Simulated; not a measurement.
# Br4Cd2F4Rb4, PBE: a self-consistent calculation at fixed positions

Program: an electronic-structure code (development build), plane waves with its own PAW datasets. The cell is a slab in vacuum. It was generated, and needn't be a real material.

## Input

Lengths are in Å, energies in eV and positions fractional. Keys for the starting density, mixing and convergence are left out.

```yaml
crystal:
  lattice:
    - [6.435197, 0.0, 0.0]
    - [-1.612764, 12.089833, 0.0]
    - [0.0, 0.0, 20.9158422]
  atoms:
    - { symbol: Br, position: [0.420503, 0.103249, 0.50060787] }
    - { symbol: Br, position: [0.571621, 0.731512, 0.42051362] }
    - { symbol: Cd, position: [0.335994, 0.200135, 0.42843986] }
    - { symbol: Cd, position: [0.908872, 0.685088, 0.4381982] }
    - { symbol: F, position: [0.640342, 0.887723, 0.58732456] }
    - { symbol: F, position: [0.090603, 0.894528, 0.44070383] }
    - { symbol: F, position: [0.519533, 0.364277, 0.40639052] }
    - { symbol: F, position: [0.272237, 0.326186, 0.59360948] }
    - { symbol: Br, position: [0.99282, 0.179244, 0.44678715] }
    - { symbol: Br, position: [0.89428, 0.606108, 0.53514826] }
    - { symbol: Rb, position: [0.706187, 0.959983, 0.41717768] }
    - { symbol: Rb, position: [0.754028, 0.338731, 0.53109168] }
    - { symbol: Rb, position: [0.059958, 0.067884, 0.57042319] }
    - { symbol: Rb, position: [0.361805, 0.599898, 0.5295469] }
kpoints:
  mp_grid: { grid: [3, 2, 1], shift: [0.0, 0.0, 0.0] }
magnetization:
  spin_polarized: false
scf:
  occupations: { method: fermi_dirac }
  lower_state_search: "off"
hamiltonian:
  pseudopotentials: { kind: paw }
  xc: pbe
efield:
  axis: 3
  dipole_correction: true
  amplitude: -0.298
basis:
  ecutwfc: 420
```

## Result

- Free energy: -43948.4680 eV per cell, -3139.1763 eV per atom (its zero depends on the PAW datasets)
- Energy extrapolated to zero smearing: -43948.4270 eV per cell
- Valence electrons: 132
- k-points at the start of the run: 4
- Spin: not polarised

Electrons near each atom are the smooth valence density's integral over a sphere (radii in Å: Br 1.40, Cd 1.40, F 0.96, Rb 1.40). The spheres may overlap, only waves up to 11 Å⁻¹ are summed, and the values aren't ionic charges.

| Atom | Electrons |
|---|---|
| Br 1 | 6.73 |
| Br 2 | 6.26 |
| Cd 3 | 19.37 |
| Cd 4 | 18.89 |
| F 5 | 6.58 |
| F 6 | 6.60 |
| F 7 | 6.62 |
| F 8 | 6.60 |
| Br 9 | 6.39 |
| Br 10 | 6.30 |
| Rb 11 | 7.51 |
| Rb 12 | 7.45 |
| Rb 13 | 7.51 |
| Rb 14 | 7.47 |

Long-wave Fourier components of the smooth valence density, as its integral over the cell times exp(-iG·r), in electrons:

| h k l | d, Å | Re | Im |
|---|---|---|---|
| 0 0 1 | 20.916 | -119 | -16.0 |
| 0 1 0 | 12.090 | 8.08 | -6.20 |
| 0 1 1 | 10.467 | -5.02 | 2.60 |
| 0 1 -1 | 10.467 | -8.32 | 7.62 |
| 0 0 2 | 10.458 | 85.0 | 27.9 |
| 0 1 2 | 7.909 | -0.01 | 2.63 |
| 0 1 -2 | 7.909 | 5.82 | -7.18 |
| 0 0 3 | 6.972 | -39.9 | -33.1 |
| 1 0 0 | 6.379 | -0.45 | -0.41 |
| 1 0 1 | 6.101 | 1.04 | 1.96 |
| 1 0 -1 | 6.101 | -2.74 | -1.32 |
| 0 2 0 | 6.045 | -25.0 | -16.0 |
| 0 1 3 | 6.040 | 5.68 | -8.22 |
| 0 1 -3 | 6.040 | -1.62 | 5.90 |

This state isn't known to be the ground state.
